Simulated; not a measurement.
# LaRbO2, r2SCANh: a self-consistent calculation at fixed positions

Program: an electronic-structure code (development build), plane waves with its own PAW datasets. The cell is strained, with displaced atoms. It was generated, and needn't be a real material.

## Input

Lengths are in Å, energies in eV and positions fractional. Keys for the starting density, mixing and convergence are left out.

```yaml
crystal:
  lattice:
    - [3.787117, 0.028998, 0.014811]
    - [-1.868445, 3.265214, 0.013216]
    - [0.00919, -2.144781, 6.580547]
  atoms:
    - { symbol: La, position: [0.482084, 0.977899, 0.496022] }
    - { symbol: Rb, position: [0.980901, 0.995197, 0.002082] }
    - { symbol: O, position: [0.224961, 0.434509, 0.654725] }
    - { symbol: O, position: [0.782901, 0.56231, 0.33279] }
kpoints:
  mp_grid: { grid: [3, 4, 2], shift: [0, 0, 0] }
magnetization:
  spin_polarized: false
scf:
  occupations: { method: gaussian, width: 0.0468 }
hamiltonian:
  pseudopotentials: { kind: paw }
  xc: r2scanh
basis:
  ecutwfc: 500
```

## Result

The hybrid ran on the mesh above. Its free energy and density were then corrected to a 6×6×3 mesh, by adding the change that an r2SCAN run showed between the two meshes.

- Free energy: -10685.2302 eV per cell, -2671.3076 eV per atom (its zero depends on the PAW datasets)
- Valence electrons: 32
- k-points at the start of the run: 14
- Spin: not polarised

Electrons near each atom are the smooth valence density's integral over a sphere (radii in Å: La 1.40, Rb 1.40, O 0.95). The spheres may overlap, only waves up to 11 Å⁻¹ are summed, and the values aren't ionic charges.

| Atom | Electrons |
|---|---|
| La 1 | 8.28 |
| Rb 2 | 7.47 |
| O 3 | 5.68 |
| O 4 | 5.68 |

Long-wave Fourier components of the smooth valence density, as the integral over the cell of the density times exp(-iG·r), in electrons:

| h k l | d, Å | Re | Im |
|---|---|---|---|
| 0 0 1 | 6.594 | -7.52 | -0.56 |
| 0 0 2 | 3.297 | 4.98 | -0.22 |
| 1 0 0 | 3.263 | 1.80 | 0.00 |
| 0 1 -1 | 3.229 | 1.60 | -0.36 |
| 1 -1 0 | 3.214 | 2.15 | 0.45 |
| 0 1 0 | 3.124 | -0.12 | 0.65 |
| 1 0 -1 | 3.119 | -0.21 | 1.52 |
| 1 -1 1 | 3.095 | -0.35 | 0.29 |
| 1 0 1 | 2.762 | 13.7 | 0.97 |
| 1 -1 -1 | 2.720 | 13.2 | -0.26 |
| 0 1 -2 | 2.717 | 13.6 | 0.05 |
| 0 1 1 | 2.540 | 6.87 | -0.10 |
| 1 0 -2 | 2.519 | 6.62 | -0.38 |
| 1 -1 2 | 2.515 | 6.48 | 0.41 |

This state isn't known to be the ground state.
